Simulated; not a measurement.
# Ca2IP, HSE06: a self-consistent calculation at fixed positions

Program: an electronic-structure code (development build), plane waves with its own PAW datasets. The cell matches entry 1538036 of the Crystallography Open Database, at 1.019 times its volume per atom.

## Input

Lengths are in Å, energies in eV and positions fractional. Keys for the starting density, mixing and convergence are left out.

```yaml
crystal:
  lattice:
    - [4.337116, 0.0, 0.0]
    - [-2.168558, 3.756053, 0.0]
    - [-2.168558, 1.252018, 7.443206]
  atoms:
    - { symbol: Ca, position: [0.2297, 0.7703, 0.6891] }
    - { symbol: Ca, position: [0.7703, 0.2297, 0.3109] }
    - { symbol: I, position: [0.0, 0.0, 0.0] }
    - { symbol: P, position: [0.5, 0.5, 0.5] }
kpoints:
  mp_grid: { grid: [3, 3, 2], shift: [0, 0, 0] }
magnetization:
  spin_polarized: false
scf:
  occupations: { method: fermi_dirac, width: 0.0216 }
hamiltonian:
  pseudopotentials: { kind: paw }
  xc: hse06
basis:
  ecutwfc: 420
```

## Result

The hybrid ran on the mesh above. Its free energy and density were then corrected to a 5×5×3 mesh, by adding the change that a PBE run showed between the two meshes.

- Free energy: -11915.0866 eV per cell, -2978.7716 eV per atom (its zero depends on the PAW datasets)
- Valence electrons: 42
- k-points at the start of the run: 8
- Spin: not polarised

Electrons near each atom are the smooth valence density's integral over a sphere (radii in Å: Ca 1.40, I 1.40, P 1.39). The spheres may overlap, only waves up to 11 Å⁻¹ are summed, and the values aren't ionic charges.

| Atom | Electrons |
|---|---|
| Ca 1 | 8.39 |
| Ca 2 | 8.39 |
| I 3 | 15.15 |
| P 4 | 4.55 |

Long-wave Fourier components of the smooth valence density, as its integral over the cell times exp(-iG·r), in electrons:

| h k l | d, Å | Re | Im |
|---|---|---|---|
| 0 0 1 | 7.443 | 4.35 | 0.00 |
| 0 0 2 | 3.722 | 5.37 | 0.00 |
| 0 1 0 | 3.704 | 10.8 | 0.00 |
| 1 0 0 | 3.704 | 10.8 | 0.00 |
| 1 -1 -1 | 3.704 | 10.8 | 0.00 |
| 0 1 1 | 3.560 | 1.95 | 0.00 |
| 1 0 -1 | 3.560 | 1.95 | 0.00 |
| 1 -1 0 | 3.560 | 1.95 | 0.00 |
| 0 1 -1 | 3.116 | 22.5 | 0.00 |
| 1 0 1 | 3.116 | 22.5 | 0.00 |
| 1 -1 -2 | 3.116 | 22.5 | 0.00 |
| 1 0 -2 | 2.874 | 14.6 | 0.00 |
| 0 1 2 | 2.874 | 14.6 | 0.00 |
| 1 -1 1 | 2.874 | 14.6 | 0.00 |

This state isn't known to be the ground state.
